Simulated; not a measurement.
# IHO3, PBE: a self-consistent calculation at fixed positions

Program: an electronic-structure code (development build), plane waves with its own PAW datasets. The system is an isolated atom, molecule or cluster in a periodic box.

## Input

Lengths are in Å, energies in eV and positions fractional. Keys for the starting density, mixing and convergence are left out.

```yaml
crystal:
  lattice:
    - [11.094977, 0.0, 0.0]
    - [0.0, 11.37511, 0.0]
    - [0.0, 0.0, 11.065078]
  atoms:
    - { symbol: I, position: [0.490195724, 0.483049984, 0.548666] }
    - { symbol: H, position: [0.617555402, 0.439838288, 0.616521984] }
    - { symbol: O, position: [0.430736631, 0.6269738, 0.611939145] }
    - { symbol: O, position: [0.382444598, 0.3730262, 0.562868686] }
    - { symbol: O, position: [0.517354044, 0.510251169, 0.383478016] }
kpoints:
  mp_grid: { grid: [1, 1, 1], shift: [0.0, 0.0, 0.0] }
magnetization:
  spin_polarized: false
scf:
  occupations: { method: fermi_dirac }
  lower_state_search: "off"
hamiltonian:
  pseudopotentials: { kind: paw }
  xc: pbe
basis:
  ecutwfc: 420
```

## Result

- Free energy: -9221.1299 eV per cell, -1844.2260 eV per atom (its zero depends on the PAW datasets)
- Energy extrapolated to zero smearing: -9221.1299 eV per cell
- Valence electrons: 36
- k-points at the start of the run: 1
- Spin: not polarised

Electrons near each atom are the smooth valence density's integral over a sphere (radii in Å: I 1.40, H 0.66, O 0.95). The spheres may overlap, only waves up to 11 Å⁻¹ are summed, and the values aren't ionic charges.

| Atom | Electrons |
|---|---|
| I 1 | 16.02 |
| H 2 | 0.64 |
| O 3 | 5.50 |
| O 4 | 5.68 |
| O 5 | 5.52 |

Long-wave Fourier components of the smooth valence density, as its integral over the cell times exp(-iG·r), in electrons:

| h k l | d, Å | Re | Im |
|---|---|---|---|
| 0 1 0 | 11.375 | -30.9 | -1.53 |
| 1 0 0 | 11.095 | -32.3 | -6.45 |
| 0 0 1 | 11.065 | -30.3 | 7.42 |
| 1 1 0 | 7.942 | 27.1 | 5.00 |
| 1 -1 0 | 7.942 | 29.2 | 3.65 |
| 0 1 1 | 7.931 | 25.9 | -3.14 |
| 0 1 -1 | 7.931 | 26.3 | 7.36 |
| 1 0 1 | 7.835 | 30.7 | -0.48 |
| 1 0 -1 | 7.835 | 23.6 | 11.7 |
| 1 1 1 | 6.452 | -24.7 | -0.63 |
| 1 1 -1 | 6.452 | -20.4 | -9.55 |
| 1 -1 1 | 6.452 | -28.0 | 1.58 |
| 1 -1 -1 | 6.452 | -22.0 | -6.66 |
| 0 2 0 | 5.688 | 19.4 | 2.67 |

This state isn't known to be the ground state.
